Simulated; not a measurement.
# GeF6Rb2, r2SCAN: a self-consistent calculation at fixed positions

Program: an electronic-structure code (development build), plane waves with its own PAW datasets. The cell is a known structure type with other elements put in, at an estimated volume, with no exact symmetry. It was generated, and needn't be a real material.

## Input

Lengths are in Å, energies in eV and positions fractional. Keys for the starting density, mixing and convergence are left out.

```yaml
crystal:
  lattice:
    - [3.07772005, 5.30293291, -0.02631714]
    - [-2.83753235, 5.1642609, -0.05637013]
    - [0.0236594, -0.03758276, 4.86208727]
  atoms:
    - { symbol: Ge, position: [0.977978, 0.014631, 0.997042] }
    - { symbol: F, position: [0.314154, 0.833623, 0.219822] }
    - { symbol: F, position: [0.869709, 0.275785, 0.175736] }
    - { symbol: F, position: [0.852657, 0.844047, 0.244978] }
    - { symbol: F, position: [0.158307, 0.126285, 0.802947] }
    - { symbol: F, position: [0.212329, 0.660507, 0.758403] }
    - { symbol: F, position: [0.691253, 0.1723, 0.764654] }
    - { symbol: Rb, position: [0.284932, 0.35542, 0.272178] }
    - { symbol: Rb, position: [0.66209, 0.673886, 0.69928] }
kpoints:
  mp_grid: { grid: [4, 4, 4], shift: [0.5, 0.5, 0.5] }
magnetization:
  spin_polarized: false
scf:
  occupations: { method: fermi_dirac }
  lower_state_search: "off"
hamiltonian:
  pseudopotentials: { kind: paw }
  xc: r2scan
basis:
  ecutwfc: 500
```

## Result

- Free energy: -15724.6766 eV per cell, -1747.1863 eV per atom (its zero depends on the PAW datasets)
- Energy extrapolated to zero smearing: -15724.6766 eV per cell
- Valence electrons: 74
- k-points at the start of the run: 32
- Spin: not polarised

Electrons near each atom are the smooth valence density's integral over a sphere (radii in Å: Ge 1.40, F 0.96, Rb 1.40). The spheres may overlap, only waves up to 11 Å⁻¹ are summed, and the values aren't ionic charges.

| Atom | Electrons |
|---|---|
| Ge 1 | 14.80 |
| F 2 | 6.70 |
| F 3 | 6.94 |
| F 4 | 6.69 |
| F 5 | 6.76 |
| F 6 | 6.67 |
| F 7 | 6.71 |
| Rb 8 | 7.47 |
| Rb 9 | 7.47 |

Long-wave Fourier components of the smooth valence density, as its integral over the cell times exp(-iG·r), in electrons:

| h k l | d, Å | Re | Im |
|---|---|---|---|
| 1 0 0 | 5.251 | 15.2 | -1.18 |
| 1 1 0 | 5.229 | 17.3 | -1.02 |
| 0 1 0 | 5.046 | 14.5 | -0.54 |
| 0 0 1 | 4.861 | 15.9 | 0.40 |
| 1 1 -1 | 3.589 | 12.3 | -5.78 |
| 1 0 1 | 3.570 | 12.6 | -3.41 |
| 1 0 -1 | 3.565 | 14.2 | 4.14 |
| 1 1 1 | 3.532 | 15.1 | 0.09 |
| 0 1 -1 | 3.530 | 12.0 | -4.06 |
| 0 1 1 | 3.472 | 13.7 | -5.70 |
| 2 1 0 | 3.066 | 6.57 | 0.65 |
| 1 -1 0 | 2.955 | 7.05 | 7.61 |
| 1 2 0 | 2.943 | 8.11 | -4.15 |
| 2 0 0 | 2.626 | -11.9 | 4.03 |

This state isn't known to be the ground state.
